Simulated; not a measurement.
# Sr4P4Na2In2, r2SCAN: a self-consistent calculation at fixed positions

Program: an electronic-structure code (development build), plane waves with its own PAW datasets. The cell is a known structure type with other elements put in, at an estimated volume. It was generated, and needn't be a real material.

## Input

Lengths are in Å, energies in eV and positions fractional. Keys for the starting density, mixing and convergence are left out.

```yaml
crystal:
  lattice:
    - [0.0, 0.0, 6.576545]
    - [6.597981, 0.0, 0.0]
    - [3.29899, 7.391008, -3.288272]
  atoms:
    - { symbol: Sr, position: [0.82266, 0.41528, 0.64532] }
    - { symbol: Sr, position: [0.17734, 0.58472, 0.35468] }
    - { symbol: Sr, position: [0.67734, 0.0606, 0.35468] }
    - { symbol: Sr, position: [0.32266, 0.9394, 0.64532] }
    - { symbol: P, position: [0.59868, 0.6155, 0.19736] }
    - { symbol: P, position: [0.40132, 0.3845, 0.80264] }
    - { symbol: P, position: [0.90132, 0.81286, 0.80264] }
    - { symbol: P, position: [0.09868, 0.18714, 0.19736] }
    - { symbol: Na, position: [0.25, 0.0, 0.0] }
    - { symbol: Na, position: [0.75, 0.0, 0.0] }
    - { symbol: In, position: [0.75, 0.5, 0.0] }
    - { symbol: In, position: [0.25, 0.5, 0.0] }
kpoints:
  mp_grid: { grid: [3, 3, 3], shift: [0.0, 0.0, 0.5] }
magnetization:
  spin_polarized: false
scf:
  occupations: { method: fermi_dirac }
  lower_state_search: "off"
hamiltonian:
  pseudopotentials: { kind: paw }
  xc: r2scan
basis:
  ecutwfc: 500
```

## Result

- Free energy: -31464.5344 eV per cell, -2622.0445 eV per atom (its zero depends on the PAW datasets)
- Energy extrapolated to zero smearing: -31464.4055 eV per cell
- Valence electrons: 104
- k-points at the start of the run: 8
- Spin: not polarised

Electrons near each atom are the smooth valence density's integral over a sphere (radii in Å: Sr 1.40, P 1.39, Na 1.40, In 1.40). The spheres may overlap, only waves up to 11 Å⁻¹ are summed, and the values aren't ionic charges.

| Atom | Electrons |
|---|---|
| Sr 1 | 8.00 |
| Sr 2 | 8.00 |
| Sr 3 | 8.00 |
| Sr 4 | 8.00 |
| P 5 | 4.44 |
| P 6 | 4.44 |
| P 7 | 4.44 |
| P 8 | 4.44 |
| Na 9 | 8.38 |
| Na 10 | 8.38 |
| In 11 | 11.63 |
| In 12 | 11.63 |

Long-wave Fourier components of the smooth valence density, as its integral over the cell times exp(-iG·r), in electrons:

| h k l | d, Å | Re | Im |
|---|---|---|---|
| 0 0 1 | 7.391 | 24.9 | 0.00 |
| 0 1 0 | 6.025 | -7.81 | 0.00 |
| 0 1 1 | 6.025 | -7.81 | 0.00 |
| 0 1 2 | 3.948 | -4.81 | 0.00 |
| 0 1 -1 | 3.948 | -4.81 | 0.00 |
| 1 1 1 | 3.941 | 8.12 | 0.00 |
| 1 1 -1 | 3.941 | -8.12 | 0.00 |
| 1 -1 0 | 3.941 | -8.12 | 0.00 |
| 1 -1 -2 | 3.941 | 8.12 | 0.00 |
| 0 0 2 | 3.696 | 18.0 | 0.00 |
| 0 2 1 | 3.299 | 2.18 | 0.00 |
| 2 0 -1 | 3.288 | -1.23 | 0.00 |
| 0 2 0 | 3.013 | 37.4 | 0.00 |
| 0 2 2 | 3.013 | 37.4 | 0.00 |

This state isn't known to be the ground state.
